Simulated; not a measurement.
# NaLa4As3, HSE06: a self-consistent calculation at fixed positions

Program: an electronic-structure code (development build), plane waves with its own PAW datasets. The cell is a known structure type with other elements put in, at an estimated volume. It was generated, and needn't be a real material.

## Input

Lengths are in Å, energies in eV and positions fractional. Keys for the starting density, mixing and convergence are left out.

```yaml
crystal:
  lattice:
    - [2.4071, 4.169212, 0.0]
    - [-2.4071, 4.169212, 0.0]
    - [0.0, -2.779475, 12.647268]
  atoms:
    - { symbol: Na, position: [0.5, 0.5, 0.5] }
    - { symbol: La, position: [0.09206, 0.09206, 0.27618] }
    - { symbol: La, position: [0.90794, 0.90794, 0.72382] }
    - { symbol: La, position: [0.3006, 0.3006, 0.9018] }
    - { symbol: La, position: [0.6994, 0.6994, 0.0982] }
    - { symbol: As, position: [0.22599, 0.22599, 0.67797] }
    - { symbol: As, position: [0.77401, 0.77401, 0.32203] }
    - { symbol: As, position: [0.0, 0.0, 0.0] }
kpoints:
  mp_grid: { grid: [3, 3, 1], shift: [0, 0, 0] }
magnetization:
  spin_polarized: false
scf:
  occupations: { method: fermi_dirac }
hamiltonian:
  pseudopotentials: { kind: paw }
  xc: hse06
basis:
  ecutwfc: 420
```

## Result

The hybrid ran on the mesh above. Its free energy and density were then corrected to a 4×4×2 mesh, by adding the change that a PBE run showed between the two meshes.

- Free energy: -41083.5268 eV per cell, -5135.4408 eV per atom (its zero depends on the PAW datasets)
- Valence electrons: 98
- k-points at the start of the run: 4
- Spin: not polarised

Electrons near each atom are the smooth valence density's integral over a sphere (radii in Å: Na 1.40, La 1.40, As 1.40). The spheres may overlap, only waves up to 11 Å⁻¹ are summed, and the values aren't ionic charges.

| Atom | Electrons |
|---|---|
| Na 1 | 8.14 |
| La 2 | 8.26 |
| La 3 | 8.26 |
| La 4 | 8.27 |
| La 5 | 8.27 |
| As 6 | 14.30 |
| As 7 | 14.30 |
| As 8 | 14.21 |

Long-wave Fourier components of the smooth valence density, as its integral over the cell times exp(-iG·r), in electrons:

| h k l | d, Å | Re | Im |
|---|---|---|---|
| 0 0 1 | 12.647 | 6.54 | 0.00 |
| 0 0 2 | 6.324 | -5.51 | 0.00 |
| 0 0 3 | 4.216 | 31.0 | 0.00 |
| 1 1 -1 | 4.144 | 14.6 | 0.00 |
| 0 1 0 | 4.144 | 14.6 | 0.00 |
| 1 0 0 | 4.144 | 14.6 | 0.00 |
| 1 1 0 | 4.072 | -8.53 | 0.00 |
| 0 1 -1 | 4.072 | -8.53 | 0.00 |
| 1 0 -1 | 4.072 | -8.53 | 0.00 |
| 0 1 1 | 3.817 | 33.8 | 0.00 |
| 1 0 1 | 3.817 | 33.8 | 0.00 |
| 1 1 -2 | 3.817 | 33.8 | 0.00 |
| 1 1 1 | 3.654 | -0.82 | 0.00 |
| 0 1 -2 | 3.654 | -0.82 | 0.00 |

This state isn't known to be the ground state.
